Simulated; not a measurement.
# Ge2Tb2Ti2, PBE: a self-consistent calculation at fixed positions

Program: an electronic-structure code (development build), plane waves with its own PAW datasets. The cell matches entry 1522161 of the Crystallography Open Database, at 0.986 times its volume per atom.

## Input

Lengths are in Å, energies in eV and positions fractional. Keys for the starting density, mixing and convergence are left out.

```yaml
crystal:
  lattice:
    - [4.040333, 0.0, 0.0]
    - [0.0, 4.040333, 0.0]
    - [0.0, 0.0, 7.637712]
  atoms:
    - { symbol: Ge, position: [0.25, 0.25, 0.2427] }
    - { symbol: Ge, position: [0.75, 0.75, 0.7573] }
    - { symbol: Tb, position: [0.25, 0.25, 0.6526] }
    - { symbol: Tb, position: [0.75, 0.75, 0.3474] }
    - { symbol: Ti, position: [0.75, 0.25, 0.0] }
    - { symbol: Ti, position: [0.25, 0.75, 0.0] }
kpoints:
  mp_grid: { grid: [5, 5, 3], shift: [0.0, 0.0, 0.5] }
magnetization:
  spin_polarized: false
scf:
  occupations: { method: fermi_dirac }
  lower_state_search: "off"
hamiltonian:
  pseudopotentials: { kind: paw }
  xc: pbe
basis:
  ecutwfc: 420
```

## Result

- Free energy: -33470.5340 eV per cell, -5578.4223 eV per atom (its zero depends on the PAW datasets)
- Energy extrapolated to zero smearing: -33469.6817 eV per cell
- Valence electrons: 90
- k-points at the start of the run: 12
- Spin: not polarised

Electrons near each atom are the smooth valence density's integral over a sphere (radii in Å: Ge 1.40, Tb 1.40, Ti 1.40). The spheres may overlap, only waves up to 11 Å⁻¹ are summed, and the values aren't ionic charges.

| Atom | Electrons |
|---|---|
| Ge 1 | 13.16 |
| Ge 2 | 13.16 |
| Tb 3 | 16.92 |
| Tb 4 | 16.92 |
| Ti 5 | 10.90 |
| Ti 6 | 10.90 |

Long-wave Fourier components of the smooth valence density, as its integral over the cell times exp(-iG·r), in electrons:

| h k l | d, Å | Re | Im |
|---|---|---|---|
| 0 0 1 | 7.638 | 3.31 | 0.00 |
| 0 0 2 | 3.819 | -14.1 | 0.00 |
| 0 1 1 | 3.571 | 0.20 | 0.00 |
| 0 1 -1 | 3.571 | -0.20 | 0.00 |
| 1 0 1 | 3.571 | 0.20 | 0.00 |
| 1 0 -1 | 3.571 | -0.20 | 0.00 |
| 1 1 0 | 2.857 | -27.4 | 0.00 |
| 1 -1 0 | 2.857 | 27.4 | 0.00 |
| 0 1 2 | 2.775 | -22.2 | 0.00 |
| 0 1 -2 | 2.775 | 22.2 | 0.00 |
| 1 0 2 | 2.775 | -22.2 | 0.00 |
| 1 0 -2 | 2.775 | 22.2 | 0.00 |
| 1 1 1 | 2.676 | 24.5 | 0.00 |
| 1 1 -1 | 2.676 | 24.5 | 0.00 |

This state isn't known to be the ground state.
